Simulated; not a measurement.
# Cl6Cs2Pd, a composed functional: a self-consistent calculation at fixed positions

Program: an electronic-structure code (development build), plane waves with its own PAW datasets. The cell is a known structure type with other elements put in, then strained and with its atoms displaced. It was generated, and needn't be a real material.

## Input

Lengths are in Å, energies in eV and positions fractional. Keys for the starting density, mixing and convergence are left out.

```yaml
crystal:
  lattice:
    - [-3.870024, 3.911282, 4.245519]
    - [3.836808, -3.923835, 4.226796]
    - [3.850719, 3.90453, -4.256893]
  atoms:
    - { symbol: Cl, position: [0.350932, 0.347098, 0.007489] }
    - { symbol: Cl, position: [0.667514, 0.657525, 0.022602] }
    - { symbol: Cl, position: [0.209572, 0.18159, 0.373366] }
    - { symbol: Cl, position: [0.214319, 0.825028, 0.014488] }
    - { symbol: Cl, position: [0.805616, 0.780749, 0.587582] }
    - { symbol: Cl, position: [0.79189, 0.212096, 0.000495] }
    - { symbol: Cs, position: [0.772125, 0.250959, 0.511902] }
    - { symbol: Cs, position: [0.25824, 0.752457, 0.513821] }
    - { symbol: Pd, position: [0.010676, 0.013377, 0.986796] }
kpoints:
  mp_grid: { grid: [2, 2, 2], shift: [0, 0, 0] }
magnetization:
  spin_polarized: false
scf:
  occupations: { method: fermi_dirac }
hamiltonian:
  pseudopotentials: { kind: paw }
  xc: { preset: r2scan0, exx: 0.246 }
basis:
  ecutwfc: 500
```

## Result

The hybrid ran on the mesh above. Its free energy and density were then corrected to a 3×3×4 mesh, by adding the change that an r2SCAN run showed between the two meshes.

- Free energy: -24867.6944 eV per cell, -2763.0772 eV per atom (its zero depends on the PAW datasets)
- Valence electrons: 78
- k-points at the start of the run: 8
- Spin: not polarised

Electrons near each atom are the smooth valence density's integral over a sphere (radii in Å: Cl 1.28, Cs 1.40, Pd 1.40). The spheres may overlap, only waves up to 11 Å⁻¹ are summed, and the values aren't ionic charges.

| Atom | Electrons |
|---|---|
| Cl 1 | 5.95 |
| Cl 2 | 5.99 |
| Cl 3 | 6.41 |
| Cl 4 | 6.36 |
| Cl 5 | 6.36 |
| Cl 6 | 6.28 |
| Cs 7 | 6.69 |
| Cs 8 | 6.69 |
| Pd 9 | 17.76 |

Long-wave Fourier components of the smooth valence density, as the integral over the cell of the density times exp(-iG·r), in electrons:

| h k l | d, Å | Re | Im |
|---|---|---|---|
| 0 1 -1 | 5.753 | 16.3 | -3.42 |
| 1 0 0 | 5.736 | 16.2 | -0.87 |
| 1 0 -1 | 5.715 | 15.6 | -3.14 |
| 0 1 0 | 5.671 | 16.7 | -1.23 |
| 1 -1 0 | 5.494 | 16.3 | -1.99 |
| 0 0 1 | 5.467 | 16.8 | -0.42 |
| 1 1 -1 | 4.236 | 20.2 | -4.61 |
| 1 -1 1 | 3.908 | 15.9 | -1.46 |
| 1 -1 -1 | 3.844 | 16.9 | 0.53 |
| 1 1 -2 | 3.361 | 18.9 | -3.14 |
| 2 0 -1 | 3.361 | 17.4 | -5.29 |
| 0 2 -1 | 3.349 | 18.5 | -0.84 |
| 1 1 0 | 3.336 | 17.7 | -4.00 |
| 2 -1 0 | 3.228 | 3.92 | -1.04 |

This state isn't known to be the ground state.
